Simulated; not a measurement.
# Pd2Co2O4, a composed functional: a self-consistent calculation at fixed positions

Program: an electronic-structure code (development build), plane waves with its own PAW datasets. The cell is disordered. It was generated, and needn't be a real material.

## Input

Lengths are in Å, energies in eV and positions fractional. Keys for the starting density, mixing and convergence are left out.

```yaml
crystal:
  lattice:
    - [4.029085, -0.341442, 0.398668]
    - [0.222203, 4.292769, -0.301982]
    - [0.328293, 0.497808, 4.99274]
  atoms:
    - { symbol: Pd, position: [0.317692, 0.529726, 0.239784] }
    - { symbol: Pd, position: [0.819558, 0.923736, 0.019734] }
    - { symbol: Co, position: [0.530663, 0.5015, 0.733272] }
    - { symbol: Co, position: [0.239421, 0.97616, 0.575458] }
    - { symbol: O, position: [0.853151, 0.732802, 0.421146] }
    - { symbol: O, position: [0.04453, 0.420533, 0.643202] }
    - { symbol: O, position: [0.926611, 0.429234, 0.985459] }
    - { symbol: O, position: [0.338378, 0.09872, 0.961329] }
kpoints:
  mp_grid: { grid: [5, 4, 4], shift: [0.0, 0.5, 0.5] }
magnetization:
  spin_polarized: false
scf:
  occupations: { method: cold, width: 0.0123 }
  lower_state_search: "off"
hamiltonian:
  pseudopotentials: { kind: paw }
  xc: { exchange: r2scan, correlation: pbesol }
basis:
  ecutwfc: 500
```

## Result

- Free energy: -26524.3342 eV per cell, -3315.5418 eV per atom (its zero depends on the PAW datasets)
- Energy extrapolated to zero smearing: -26524.3344 eV per cell
- Valence electrons: 94
- k-points at the start of the run: 40
- Spin: not polarised

Electrons near each atom are the smooth valence density's integral over a sphere (radii in Å: Pd 1.40, Co 1.39, O 0.95). The spheres may overlap, only waves up to 11 Å⁻¹ are summed, and the values aren't ionic charges.

| Atom | Electrons |
|---|---|
| Pd 1 | 17.33 |
| Pd 2 | 17.33 |
| Co 3 | 16.68 |
| Co 4 | 16.45 |
| O 5 | 5.58 |
| O 6 | 5.58 |
| O 7 | 5.56 |
| O 8 | 5.60 |

Long-wave Fourier components of the smooth valence density, as its integral over the cell times exp(-iG·r), in electrons:

| h k l | d, Å | Re | Im |
|---|---|---|---|
| 0 0 1 | 4.965 | 3.56 | 8.10 |
| 0 1 0 | 4.303 | -6.97 | 9.07 |
| 1 0 0 | 4.011 | -3.17 | -10.9 |
| 1 0 1 | 3.388 | -1.03 | 11.7 |
| 0 1 1 | 3.316 | 9.21 | -1.72 |
| 0 1 -1 | 3.190 | -4.19 | -4.46 |
| 1 -1 0 | 3.002 | 19.4 | -0.78 |
| 1 0 -1 | 2.907 | 4.23 | 22.0 |
| 1 1 0 | 2.870 | 6.37 | 2.25 |
| 1 -1 1 | 2.676 | 19.5 | 18.1 |
| 1 1 1 | 2.647 | 15.5 | 19.5 |
| 0 0 2 | 2.482 | 3.64 | -13.2 |
| 1 -1 -1 | 2.473 | -11.8 | 9.89 |
| 1 1 -1 | 2.349 | -21.5 | 9.71 |

This state isn't known to be the ground state.
